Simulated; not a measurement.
# Sr2CoO6W, a composed functional: a self-consistent calculation at fixed positions

Program: an electronic-structure code (development build), plane waves with its own PAW datasets. The cell is a known structure type with other elements put in, at an estimated volume. It was generated, and needn't be a real material.

## Input

Lengths are in Å, energies in eV and positions fractional. Keys for the starting density, mixing and convergence are left out.

```yaml
crystal:
  lattice:
    - [0.0, 3.971053, 3.971053]
    - [3.971053, 0.0, 3.971053]
    - [3.971053, 3.971053, 0.0]
  atoms:
    - { symbol: Sr, position: [0.25, 0.25, 0.25] }
    - { symbol: Sr, position: [0.75, 0.75, 0.75] }
    - { symbol: Co, position: [0.0, 0.0, 0.0] }
    - { symbol: O, position: [0.738, 0.262, 0.262] }
    - { symbol: O, position: [0.262, 0.738, 0.262] }
    - { symbol: O, position: [0.262, 0.738, 0.738] }
    - { symbol: O, position: [0.738, 0.262, 0.738] }
    - { symbol: O, position: [0.262, 0.262, 0.738] }
    - { symbol: O, position: [0.738, 0.738, 0.262] }
    - { symbol: W, position: [0.5, 0.5, 0.5] }
kpoints:
  mp_grid: { grid: [2, 2, 2], shift: [0, 0, 0] }
magnetization:
  spin_polarized: false
scf:
  occupations: { method: fermi_dirac }
hamiltonian:
  pseudopotentials: { kind: paw }
  xc:
    exchange: pbe
    correlation: pbe
    exx: { coeff: 0.408, omega: 0.15 }
basis:
  ecutwfc: 420
```

## Result

The hybrid ran on the mesh above. Its free energy and density were then corrected to a 4×4×4 mesh, by adding the change that a PBE run showed between the two meshes.

- Free energy: -26016.2448 eV per cell, -2601.6245 eV per atom (its zero depends on the PAW datasets)
- Valence electrons: 87
- k-points at the start of the run: 3
- Spin: not polarised

Electrons near each atom are the smooth valence density's integral over a sphere (radii in Å: Sr 1.40, Co 1.39, O 0.95, W 1.40). The spheres may overlap, only waves up to 11 Å⁻¹ are summed, and the values aren't ionic charges.

| Atom | Electrons |
|---|---|
| Sr 1 | 7.96 |
| Sr 2 | 7.96 |
| Co 3 | 16.59 |
| O 4 | 5.83 |
| O 5 | 5.83 |
| O 6 | 5.83 |
| O 7 | 5.83 |
| O 8 | 5.83 |
| O 9 | 5.83 |
| W 10 | 13.76 |

Long-wave Fourier components of the smooth valence density, as its integral over the cell times exp(-iG·r), in electrons:

| h k l | d, Å | Re | Im |
|---|---|---|---|
| 0 1 0 | 4.585 | 2.18 | 0.00 |
| 1 0 0 | 4.585 | 2.18 | 0.00 |
| 0 0 1 | 4.585 | 2.18 | 0.00 |
| 1 1 1 | 4.585 | 2.18 | 0.00 |
| 1 1 0 | 3.971 | 21.4 | 0.00 |
| 0 1 1 | 3.971 | 21.4 | 0.00 |
| 1 0 1 | 3.971 | 21.4 | 0.00 |
| 1 -1 0 | 2.808 | 18.6 | 0.00 |
| 0 1 -1 | 2.808 | 18.6 | 0.00 |
| 1 0 -1 | 2.808 | 18.6 | 0.00 |
| 1 2 1 | 2.808 | 18.6 | 0.00 |
| 2 1 1 | 2.808 | 18.6 | 0.00 |
| 1 1 2 | 2.808 | 18.6 | 0.00 |
| 0 2 1 | 2.395 | 6.35 | 0.00 |

This state isn't known to be the ground state.
